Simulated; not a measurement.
# Y6O6Cl6, r2SCAN: a self-consistent calculation at fixed positions

Program: an electronic-structure code (development build), plane waves with its own PAW datasets. The cell is a slab in vacuum. It was generated, and needn't be a real material.

## Input

Lengths are in Å, energies in eV and positions fractional. Keys for the starting density, mixing and convergence are left out.

```yaml
crystal:
  lattice:
    - [3.858295, 0.0, 0.0]
    - [0.010232, -6.624048, 0.0]
    - [0.0, 0.0, 26.73733726]
  atoms:
    - { symbol: "Y", position: [0.004975, 0.181037, 0.3183435] }
    - { symbol: "Y", position: [0.022444, 0.175511, 0.4645463] }
    - { symbol: "Y", position: [0.025292, 0.189578, 0.60860791] }
    - { symbol: "Y", position: [0.501086, 0.821538, 0.39133793] }
    - { symbol: "Y", position: [0.505769, 0.821552, 0.53529122] }
    - { symbol: "Y", position: [0.511811, 0.827424, 0.68083234] }
    - { symbol: O, position: [0.002616, 0.00495, 0.39137855] }
    - { symbol: O, position: [0.024235, 0.003855, 0.535989] }
    - { symbol: O, position: [0.019838, 0.009639, 0.6820925] }
    - { symbol: O, position: [0.497061, 0.996348, 0.3179075] }
    - { symbol: O, position: [0.48965, 0.001103, 0.46569362] }
    - { symbol: O, position: [0.527968, 0.012102, 0.60765828] }
    - { symbol: Cl, position: [0.99342, 0.640745, 0.31921279] }
    - { symbol: Cl, position: [0.020943, 0.636421, 0.46440006] }
    - { symbol: Cl, position: [0.012703, 0.646449, 0.60818726] }
    - { symbol: Cl, position: [0.496662, 0.371852, 0.39271454] }
    - { symbol: Cl, position: [0.509649, 0.369683, 0.53494549] }
    - { symbol: Cl, position: [0.511626, 0.363143, 0.68144888] }
kpoints:
  mp_grid: { grid: [5, 3, 1], shift: [0.5, 0.0, 0.0] }
magnetization:
  spin_polarized: false
scf:
  occupations: { method: fermi_dirac }
  lower_state_search: "off"
hamiltonian:
  pseudopotentials: { kind: paw }
  xc: r2scan
efield:
  axis: 3
  dipole_correction: true
basis:
  ecutwfc: 500
```

## Result

- Free energy: -33112.1642 eV per cell, -1839.5647 eV per atom (its zero depends on the PAW datasets)
- Energy extrapolated to zero smearing: -33112.1642 eV per cell
- Valence electrons: 144
- k-points at the start of the run: 8
- Spin: not polarised

Electrons near each atom are the smooth valence density's integral over a sphere (radii in Å: Y 1.40, O 0.95, Cl 1.28). The spheres may overlap, only waves up to 11 Å⁻¹ are summed, and the values aren't ionic charges.

| Atom | Electrons |
|---|---|
| Y 1 | 8.78 |
| Y 2 | 8.97 |
| Y 3 | 8.86 |
| Y 4 | 8.85 |
| Y 5 | 8.92 |
| Y 6 | 8.78 |
| O 7 | 5.77 |
| O 8 | 5.79 |
| O 9 | 5.67 |
| O 10 | 5.67 |
| O 11 | 5.81 |
| O 12 | 5.76 |
| Cl 13 | 6.24 |
| Cl 14 | 6.31 |
| Cl 15 | 6.30 |
| Cl 16 | 6.30 |
| Cl 17 | 6.31 |
| Cl 18 | 6.24 |

Long-wave Fourier components of the smooth valence density, as the integral over the cell of the density times exp(-iG·r), in electrons:

| h k l | d, Å | Re | Im |
|---|---|---|---|
| 0 0 1 | 26.737 | -103 | 0.02 |
| 0 0 2 | 13.369 | 21.4 | -0.08 |
| 0 0 3 | 8.912 | 28.0 | 0.13 |
| 0 0 4 | 6.684 | -18.3 | -0.10 |
| 0 1 0 | 6.624 | 34.0 | -0.71 |
| 0 1 1 | 6.430 | -26.1 | 0.57 |
| 0 1 -1 | 6.430 | -22.6 | 0.22 |
| 0 1 2 | 5.935 | 5.13 | -0.03 |
| 0 1 -2 | 5.935 | 4.59 | 0.39 |
| 0 0 5 | 5.348 | -12.5 | 0.01 |
| 0 1 3 | 5.316 | 9.80 | -0.30 |
| 0 1 -3 | 5.316 | 4.01 | -0.48 |
| 0 1 4 | 4.705 | -6.71 | 0.24 |
| 0 1 -4 | 4.705 | -1.51 | 0.12 |

This state isn't known to be the ground state.
